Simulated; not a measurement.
# F6Cr2K2, PBE: a self-consistent calculation at fixed positions

Program: an electronic-structure code (development build), plane waves with its own PAW datasets. The cell is a slab in vacuum. It was generated, and needn't be a real material.

## Input

Lengths are in Å, energies in eV and positions fractional. Keys for the starting density, mixing and convergence are left out.

```yaml
crystal:
  lattice:
    - [6.074253, 0.0, 0.0]
    - [-0.187112, 5.836074, 0.0]
    - [0.0, 0.0, 12.070374]
  atoms:
    - { symbol: F, position: [0.818507, 0.857415, 0.238419] }
    - { symbol: F, position: [0.406261, 0.435149, 0.28594] }
    - { symbol: F, position: [0.606218, 0.155133, 0.06307] }
    - { symbol: F, position: [0.130439, 0.607463, 0.108818] }
    - { symbol: F, position: [0.6097, 0.655818, 0.071273] }
    - { symbol: F, position: [0.126562, 0.121427, 0.110962] }
    - { symbol: Cr, position: [0.886498, 0.893555, 0.108363] }
    - { symbol: K, position: [0.862323, 0.358455, 0.257267] }
    - { symbol: K, position: [0.350343, 0.899259, 0.262374] }
    - { symbol: Cr, position: [0.370825, 0.365842, 0.092071] }
kpoints:
  mp_grid: { grid: [3, 3, 1], shift: [0.0, 0.0, 0.0] }
magnetization:
  spin_polarized: false
scf:
  occupations: { method: fermi_dirac }
  lower_state_search: "off"
hamiltonian:
  pseudopotentials: { kind: paw }
  xc: pbe
basis:
  ecutwfc: 420
```

## Result

- Free energy: -14681.3462 eV per cell, -1468.1346 eV per atom (its zero depends on the PAW datasets)
- Energy extrapolated to zero smearing: -14681.0180 eV per cell
- Valence electrons: 88
- k-points at the start of the run: 5
- Spin: not polarised

Electrons near each atom are the smooth valence density's integral over a sphere (radii in Å: F 0.96, Cr 1.40, K 1.40). The spheres may overlap, only waves up to 11 Å⁻¹ are summed, and the values aren't ionic charges.

| Atom | Electrons |
|---|---|
| F 1 | 6.84 |
| F 2 | 6.63 |
| F 3 | 6.67 |
| F 4 | 6.67 |
| F 5 | 6.65 |
| F 6 | 6.73 |
| Cr 7 | 14.15 |
| K 8 | 7.81 |
| K 9 | 7.81 |
| Cr 10 | 13.16 |

Long-wave Fourier components of the smooth valence density, as its integral over the cell times exp(-iG·r), in electrons:

| h k l | d, Å | Re | Im |
|---|---|---|---|
| 0 0 1 | 12.070 | 43.3 | -61.1 |
| 1 0 0 | 6.071 | -2.97 | -0.18 |
| 0 0 2 | 6.035 | -8.62 | -42.7 |
| 0 1 0 | 5.836 | 0.11 | -0.75 |
| 1 0 1 | 5.424 | -1.19 | 0.08 |
| 1 0 -1 | 5.424 | -0.17 | 1.04 |
| 0 1 1 | 5.254 | 2.73 | -1.60 |
| 0 1 -1 | 5.254 | 0.83 | -0.67 |
| 1 0 2 | 4.280 | -5.04 | -5.81 |
| 1 0 -2 | 4.280 | -3.94 | 5.09 |
| 1 -1 0 | 4.276 | 22.0 | 1.66 |
| 0 1 2 | 4.195 | -0.06 | -7.48 |
| 0 1 -2 | 4.195 | -1.64 | 0.38 |
| 1 1 0 | 4.142 | 2.38 | 19.9 |

This state isn't known to be the ground state.
